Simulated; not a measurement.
# ErCu2, HSE06: a self-consistent calculation at fixed positions

Program: an electronic-structure code (development build), plane waves with its own PAW datasets. The cell is a known structure type with other elements put in, at an estimated volume. It was generated, and needn't be a real material.

## Input

Lengths are in Å, energies in eV and positions fractional. Keys for the starting density, mixing and convergence are left out.

```yaml
crystal:
  lattice:
    - [2.07316412, 3.59082617, 0.0]
    - [-2.07316412, 3.59082617, 0.0]
    - [0.0, 0.0, 3.64437951]
  atoms:
    - { symbol: Er, position: [0.0, 0.0, 0.0], spin: 3.0 }
    - { symbol: Cu, position: [0.3333, 0.3334, 0.5], spin: 1.0 }
    - { symbol: Cu, position: [0.6666, 0.6667, 0.5], spin: 1.0 }
kpoints:
  mp_grid: { grid: [3, 3, 3], shift: [0, 0, 0] }
magnetization:
  spin_polarized: true
scf:
  occupations: { method: fermi_dirac }
hamiltonian:
  pseudopotentials: { kind: paw }
  xc: hse06
basis:
  ecutwfc: 420
```

## Result

The hybrid ran on the mesh above. Its free energy and density were then corrected to a 5×5×5 mesh, by adding the change that a PBE run showed between the two meshes.

- Free energy: -25336.2610 eV per cell, -8445.4203 eV per atom (its zero depends on the PAW datasets)
- Valence electrons: 60
- Spin: collinear
- Total spin moment of the cell: about 3.3 μB

Electrons near each atom are the smooth valence density's integral over a sphere (radii in Å: Er 1.40, Cu 1.40). The spheres may overlap, only waves up to 11 Å⁻¹ are summed, and the values aren't ionic charges. The spin moments are the program's own, from other spheres that don't overlap.

| Atom | Electrons | Spin moment, μB |
|---|---|---|
| Er 1 | 19.71 | 3.05 |
| Cu 2 | 18.71 | 0.01 |
| Cu 3 | 18.71 | 0.01 |

Long-wave Fourier components of the smooth valence density, as the integral over the cell of the density times exp(-iG·r), in electrons:

| h k l | d, Å | Re | Im |
|---|---|---|---|
| 0 0 1 | 3.644 | -15.6 | 0.00 |
| 1 1 0 | 3.591 | 0.17 | 0.00 |
| 0 1 0 | 3.591 | 0.16 | 0.00 |
| 1 0 0 | 3.591 | 0.16 | 0.00 |
| 1 1 1 | 2.558 | 26.2 | 0.00 |
| 1 1 -1 | 2.558 | 26.2 | 0.00 |
| 0 1 1 | 2.558 | 26.2 | 0.00 |
| 0 1 -1 | 2.558 | 26.2 | 0.00 |
| 1 0 1 | 2.558 | 26.2 | 0.00 |
| 1 0 -1 | 2.558 | 26.2 | 0.00 |
| 1 2 0 | 2.073 | 33.9 | -0.01 |
| 2 1 0 | 2.073 | 33.9 | 0.01 |
| 1 -1 0 | 2.073 | 33.9 | 0.01 |
| 0 0 2 | 1.822 | 30.1 | 0.00 |

This state isn't known to be the ground state. The atoms' spin moments are those before the correction to the finer mesh. A hybrid can settle in a wrong state on a partly filled d or f shell, so these values are doubtful.
